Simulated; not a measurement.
# O8Li2Fe2P2, r2SCAN: a self-consistent calculation at fixed positions

Program: an electronic-structure code (development build), plane waves with its own PAW datasets. The cell is strained, with displaced atoms. It was generated, and needn't be a real material.

## Input

Lengths are in Å, energies in eV and positions fractional. Keys for the starting density, mixing and convergence are left out.

```yaml
crystal:
  lattice:
    - [2.91433, 4.213384, -0.036828]
    - [2.884531, -4.193452, -0.055826]
    - [0.103311, -0.01417, -6.201493]
  atoms:
    - { symbol: O, position: [0.689551, 0.774467, 0.749386] }
    - { symbol: O, position: [0.316142, 0.234894, 0.243224] }
    - { symbol: O, position: [0.775203, 0.699655, 0.252743] }
    - { symbol: O, position: [0.25873, 0.312238, 0.749057] }
    - { symbol: Li, position: [0.659977, 0.312577, 0.753527] }
    - { symbol: Li, position: [0.325012, 0.667457, 0.250507] }
    - { symbol: Fe, position: [0.99844, 0.98723, 0.995159] }
    - { symbol: Fe, position: [0.010345, 0.992336, 0.509375] }
    - { symbol: P, position: [0.352248, 0.657144, 0.745657] }
    - { symbol: P, position: [0.640638, 0.369973, 0.251768] }
    - { symbol: O, position: [0.24282, 0.764319, 0.952868] }
    - { symbol: O, position: [0.741298, 0.2455, 0.440101] }
    - { symbol: O, position: [0.759212, 0.263912, 0.033469] }
    - { symbol: O, position: [0.238653, 0.737102, 0.546165] }
kpoints:
  mp_grid: { grid: [4, 4, 3], shift: [0.0, 0.0, 0.5] }
magnetization:
  spin_polarized: false
scf:
  occupations: { method: fermi_dirac }
  lower_state_search: "off"
hamiltonian:
  pseudopotentials: { kind: paw }
  xc: r2scan
basis:
  ecutwfc: 500
```

## Result

- Free energy: -15453.6619 eV per cell, -1103.8330 eV per atom (its zero depends on the PAW datasets)
- Energy extrapolated to zero smearing: -15453.6580 eV per cell
- Valence electrons: 96
- k-points at the start of the run: 26
- Spin: not polarised

Electrons near each atom are the smooth valence density's integral over a sphere (radii in Å: O 0.95, Li 1.40, Fe 1.40, P 1.39). The spheres may overlap, only waves up to 11 Å⁻¹ are summed, and the values aren't ionic charges.

| Atom | Electrons |
|---|---|
| O 1 | 5.83 |
| O 2 | 5.87 |
| O 3 | 5.87 |
| O 4 | 5.80 |
| Li 5 | 3.36 |
| Li 6 | 3.14 |
| Fe 7 | 15.30 |
| Fe 8 | 15.18 |
| P 9 | 8.96 |
| P 10 | 9.17 |
| O 11 | 5.90 |
| O 12 | 5.95 |
| O 13 | 5.82 |
| O 14 | 5.99 |

Long-wave Fourier components of the smooth valence density, as its integral over the cell times exp(-iG·r), in electrons:

| h k l | d, Å | Re | Im |
|---|---|---|---|
| 0 0 1 | 6.199 | 0.35 | 1.31 |
| 1 0 0 | 4.788 | 18.3 | -0.83 |
| 0 1 0 | 4.756 | 18.8 | 1.87 |
| 1 -1 0 | 4.203 | 19.9 | -4.04 |
| 1 0 1 | 3.835 | 7.10 | 1.36 |
| 0 1 1 | 3.828 | -6.01 | 1.43 |
| 1 0 -1 | 3.745 | -6.12 | 0.67 |
| 0 1 -1 | 3.721 | 6.55 | -1.84 |
| 1 -1 -1 | 3.487 | 8.84 | -1.22 |
| 1 -1 1 | 3.471 | -8.98 | 0.54 |
| 0 0 2 | 3.099 | 13.2 | 0.41 |
| 1 1 0 | 2.898 | 29.2 | 2.92 |
| 1 1 1 | 2.659 | -0.49 | 0.75 |
| 0 1 2 | 2.632 | 26.2 | 1.28 |

This state isn't known to be the ground state.
